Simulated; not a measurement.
# N2Se2Br2H10, PBE: a self-consistent calculation at fixed positions

Program: an electronic-structure code (development build), plane waves with its own PAW datasets. The cell is a known structure type with other elements put in, at an estimated volume. It was generated, and needn't be a real material.

## Input

Lengths are in Å, energies in eV and positions fractional. Keys for the starting density, mixing and convergence are left out.

```yaml
crystal:
  lattice:
    - [0.0, 5.08372, 0.0]
    - [8.087299, -2.54186, 0.0]
    - [1.009631, 0.0, -5.042162]
  atoms:
    - { symbol: "N", position: [0.47174, 0.94348, 0.6484] }
    - { symbol: "N", position: [0.52826, 0.05652, 0.3516] }
    - { symbol: Se, position: [0.3742, 0.7484, 0.6342] }
    - { symbol: Se, position: [0.6258, 0.2516, 0.3658] }
    - { symbol: Br, position: [0.1511, 0.3022, 0.82838] }
    - { symbol: Br, position: [0.8489, 0.6978, 0.17162] }
    - { symbol: H, position: [0.6475, 0.963, 0.754] }
    - { symbol: H, position: [0.6845, 0.037, 0.246] }
    - { symbol: H, position: [0.3525, 0.037, 0.246] }
    - { symbol: H, position: [0.3155, 0.963, 0.754] }
    - { symbol: H, position: [0.336921, 0.673841, 0.835164] }
    - { symbol: H, position: [0.663079, 0.326159, 0.164836] }
    - { symbol: H, position: [0.526694, 0.712969, 0.5286] }
    - { symbol: H, position: [0.813726, 0.287031, 0.4714] }
    - { symbol: H, position: [0.473306, 0.287031, 0.4714] }
    - { symbol: H, position: [0.186274, 0.712969, 0.5286] }
kpoints:
  mp_grid: { grid: [4, 3, 4], shift: [0.5, 0.5, 0.5] }
magnetization:
  spin_polarized: false
scf:
  occupations: { method: cold, width: 0.2478 }
  lower_state_search: "off"
hamiltonian:
  pseudopotentials: { kind: paw }
  xc: pbe
basis:
  ecutwfc: 420
```

## Result

- Free energy: -17395.6301 eV per cell, -1087.2269 eV per atom (its zero depends on the PAW datasets)
- Energy extrapolated to zero smearing: -17395.6423 eV per cell
- Valence electrons: 66
- k-points at the start of the run: 24
- Spin: not polarised

Electrons near each atom are the smooth valence density's integral over a sphere (radii in Å: N 1.02, Se 1.40, Br 1.40, H 0.66). The spheres may overlap, only waves up to 11 Å⁻¹ are summed, and the values aren't ionic charges.

| Atom | Electrons |
|---|---|
| N 1 | 5.84 |
| N 2 | 5.84 |
| Se 3 | 17.57 |
| Se 4 | 17.57 |
| Br 5 | 6.07 |
| Br 6 | 6.07 |
| H 7 | 0.92 |
| H 8 | 0.92 |
| H 9 | 0.92 |
| H 10 | 0.92 |
| H 11 | 1.30 |
| H 12 | 1.30 |
| H 13 | 1.29 |
| H 14 | 1.29 |
| H 15 | 1.29 |
| H 16 | 1.29 |

Long-wave Fourier components of the smooth valence density, as its integral over the cell times exp(-iG·r), in electrons:

| h k l | d, Å | Re | Im |
|---|---|---|---|
| 0 1 0 | 7.930 | 6.25 | 0.00 |
| 0 0 1 | 5.042 | -20.3 | 0.00 |
| 1 0 0 | 4.841 | -24.5 | 0.00 |
| 1 -1 0 | 4.841 | -24.5 | 0.00 |
| 0 1 1 | 4.692 | -21.7 | 0.00 |
| 0 2 0 | 3.965 | -26.6 | 0.00 |
| 0 1 -1 | 3.921 | 10.7 | 0.00 |
| 1 1 0 | 3.664 | 4.53 | 0.00 |
| 1 -2 0 | 3.664 | 4.53 | 0.00 |
| 1 0 1 | 3.602 | 38.9 | 0.00 |
| 1 -1 -1 | 3.602 | 38.9 | 0.00 |
| 0 2 1 | 3.465 | 4.08 | 0.00 |
| 1 0 -1 | 3.392 | -2.43 | 0.00 |
| 1 -1 1 | 3.392 | -2.43 | 0.00 |

This state isn't known to be the ground state.
